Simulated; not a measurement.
# Se4As4Nd4Pd3Sc, a composed functional: a self-consistent calculation at fixed positions

Program: an electronic-structure code (development build), plane waves with its own PAW datasets. The cell is a stack of two films. It was generated, and needn't be a real material.

## Input

Lengths are in Å, energies in eV and positions fractional. Keys for the starting density, mixing and convergence are left out.

```yaml
crystal:
  lattice:
    - [4.095081, -0.032994, -0.006762]
    - [0.032992, -3.941963, -0.072131]
    - [-0.038015, 0.405517, 23.012931]
  atoms:
    - { symbol: Se, position: [0.33507, 0.628716, 0.606048] }
    - { symbol: Se, position: [0.350515, 0.647714, 0.207975] }
    - { symbol: Se, position: [0.834157, 0.125727, 0.305258] }
    - { symbol: Se, position: [0.87615, 0.129345, 0.712926] }
    - { symbol: As, position: [0.897574, 0.645641, 0.453821] }
    - { symbol: As, position: [0.832033, 0.685855, 0.055069] }
    - { symbol: As, position: [0.283426, 0.188795, 0.45475] }
    - { symbol: As, position: [0.332828, 0.087291, 0.056607] }
    - { symbol: Nd, position: [0.341305, 0.639113, 0.748605] }
    - { symbol: Nd, position: [0.326468, 0.609728, 0.34477] }
    - { symbol: Nd, position: [0.836336, 0.114738, 0.169068] }
    - { symbol: Nd, position: [0.867021, 0.108188, 0.576831] }
    - { symbol: Pd, position: [0.251339, 0.5398, 0.858945] }
    - { symbol: Pd, position: [0.801863, 0.48333, 0.957198] }
    - { symbol: Pd, position: [0.782931, 0.011244, 0.859476] }
    - { symbol: Sc, position: [0.239206, 0.09522, 0.956726] }
kpoints:
  mp_grid: { grid: [5, 5, 1], shift: [0.0, 0.0, 0.0] }
magnetization:
  spin_polarized: false
scf:
  occupations: { method: gaussian, width: 0.0321 }
  lower_state_search: standard
hamiltonian:
  pseudopotentials: { kind: paw }
  xc: { exchange: r2scan, correlation: pbesol }
basis:
  ecutwfc: 500
```

## Result

- Free energy: -93974.1352 eV per cell, -5873.3835 eV per atom (its zero depends on the PAW datasets)
- Energy extrapolated to zero smearing: -93974.1200 eV per cell
- Valence electrons: 245
- k-points at the start of the run: 13
- Spin: not polarised

Electrons near each atom are the smooth valence density's integral over a sphere (radii in Å: Se 1.40, As 1.40, Nd 1.40, Pd 1.40, Sc 1.40). The spheres may overlap, only waves up to 11 Å⁻¹ are summed, and the values aren't ionic charges.

| Atom | Electrons |
|---|---|
| Se 1 | 15.24 |
| Se 2 | 15.19 |
| Se 3 | 15.18 |
| Se 4 | 15.22 |
| As 5 | 14.07 |
| As 6 | 14.14 |
| As 7 | 14.07 |
| As 8 | 14.26 |
| Nd 9 | 11.55 |
| Nd 10 | 11.45 |
| Nd 11 | 11.45 |
| Nd 12 | 11.46 |
| Pd 13 | 17.32 |
| Pd 14 | 17.50 |
| Pd 15 | 17.20 |
| Sc 16 | 9.83 |

Long-wave Fourier components of the smooth valence density, as its integral over the cell times exp(-iG·r), in electrons:

| h k l | d, Å | Re | Im |
|---|---|---|---|
| 0 0 1 | 23.002 | 18.9 | 8.36 |
| 0 0 2 | 11.501 | 10.6 | 15.6 |
| 0 0 3 | 7.667 | 1.03 | 7.73 |
| 0 0 4 | 5.750 | -2.68 | 3.51 |
| 0 0 5 | 4.600 | -0.03 | -19.6 |
| 1 0 0 | 4.095 | 18.0 | -1.75 |
| 1 0 -1 | 4.033 | -2.43 | 6.96 |
| 1 0 1 | 4.029 | -1.50 | 17.0 |
| 0 1 0 | 3.940 | -2.15 | 1.80 |
| 0 1 -1 | 3.906 | 0.75 | 4.69 |
| 1 0 -2 | 3.861 | 9.37 | -6.39 |
| 0 1 1 | 3.860 | 2.45 | -2.01 |
| 1 0 2 | 3.854 | 7.40 | 8.09 |
| 0 0 6 | 3.834 | -5.40 | -10.0 |

This state isn't known to be the ground state.
